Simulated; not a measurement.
# Ta2Te8, a composed functional: a self-consistent calculation at fixed positions

Program: an electronic-structure code (development build), plane waves with its own PAW datasets. The cell is a known structure type with other elements put in, at an estimated volume. It was generated, and needn't be a real material.

## Input

Lengths are in Å, energies in eV and positions fractional. Keys for the starting density, mixing and convergence are left out.

```yaml
crystal:
  lattice:
    - [6.656582, 0.0, 0.0]
    - [0.0, 6.656582, 0.0]
    - [0.0, 0.0, 6.957352]
  atoms:
    - { symbol: Ta, position: [0.0, 0.0, 0.235] }
    - { symbol: Ta, position: [0.0, 0.0, 0.735] }
    - { symbol: Te, position: [0.144, 0.3278, 0.0] }
    - { symbol: Te, position: [0.6722, 0.144, 0.0] }
    - { symbol: Te, position: [0.856, 0.6722, 0.0] }
    - { symbol: Te, position: [0.3278, 0.856, 0.0] }
    - { symbol: Te, position: [0.856, 0.3278, 0.5] }
    - { symbol: Te, position: [0.3278, 0.144, 0.5] }
    - { symbol: Te, position: [0.144, 0.6722, 0.5] }
    - { symbol: Te, position: [0.6722, 0.856, 0.5] }
kpoints:
  mp_grid: { grid: [3, 3, 3], shift: [0.5, 0.5, 0.0] }
magnetization:
  spin_polarized: false
scf:
  occupations: { method: fermi_dirac }
  lower_state_search: "off"
hamiltonian:
  pseudopotentials: { kind: paw }
  xc: { exchange: rpw86, correlation: pbe }
basis:
  ecutwfc: 420
```

## Result

- Free energy: -76262.8693 eV per cell, -7626.2869 eV per atom (its zero depends on the PAW datasets)
- Energy extrapolated to zero smearing: -76262.8060 eV per cell
- Valence electrons: 154
- k-points at the start of the run: 6
- Spin: not polarised

Electrons near each atom are the smooth valence density's integral over a sphere (radii in Å: Ta 1.40, Te 1.40). The spheres may overlap, only waves up to 11 Å⁻¹ are summed, and the values aren't ionic charges.

| Atom | Electrons |
|---|---|
| Ta 1 | 11.01 |
| Ta 2 | 11.01 |
| Te 3 | 14.08 |
| Te 4 | 14.08 |
| Te 5 | 14.08 |
| Te 6 | 14.08 |
| Te 7 | 14.08 |
| Te 8 | 14.08 |
| Te 9 | 14.08 |
| Te 10 | 14.08 |

Long-wave Fourier components of the smooth valence density, as its integral over the cell times exp(-iG·r), in electrons:

| h k l | d, Å | Re | Im |
|---|---|---|---|
| 0 1 0 | 6.657 | 30.4 | 0.00 |
| 1 0 0 | 6.657 | 30.4 | 0.00 |
| 1 1 0 | 4.707 | -9.87 | 0.00 |
| 1 -1 0 | 4.707 | -9.87 | 0.00 |
| 0 0 2 | 3.479 | 69.1 | -2.89 |
| 0 2 0 | 3.328 | -18.0 | 0.00 |
| 2 0 0 | 3.328 | -18.0 | 0.00 |
| 0 1 2 | 3.083 | -7.52 | -2.56 |
| 0 1 -2 | 3.083 | -7.52 | 2.56 |
| 1 0 2 | 3.083 | -7.52 | -2.56 |
| 1 0 -2 | 3.083 | -7.52 | 2.56 |
| 1 2 0 | 2.977 | 3.94 | 0.00 |
| 1 -2 0 | 2.977 | 3.94 | 0.00 |
| 2 1 0 | 2.977 | 3.94 | 0.00 |

This state isn't known to be the ground state.
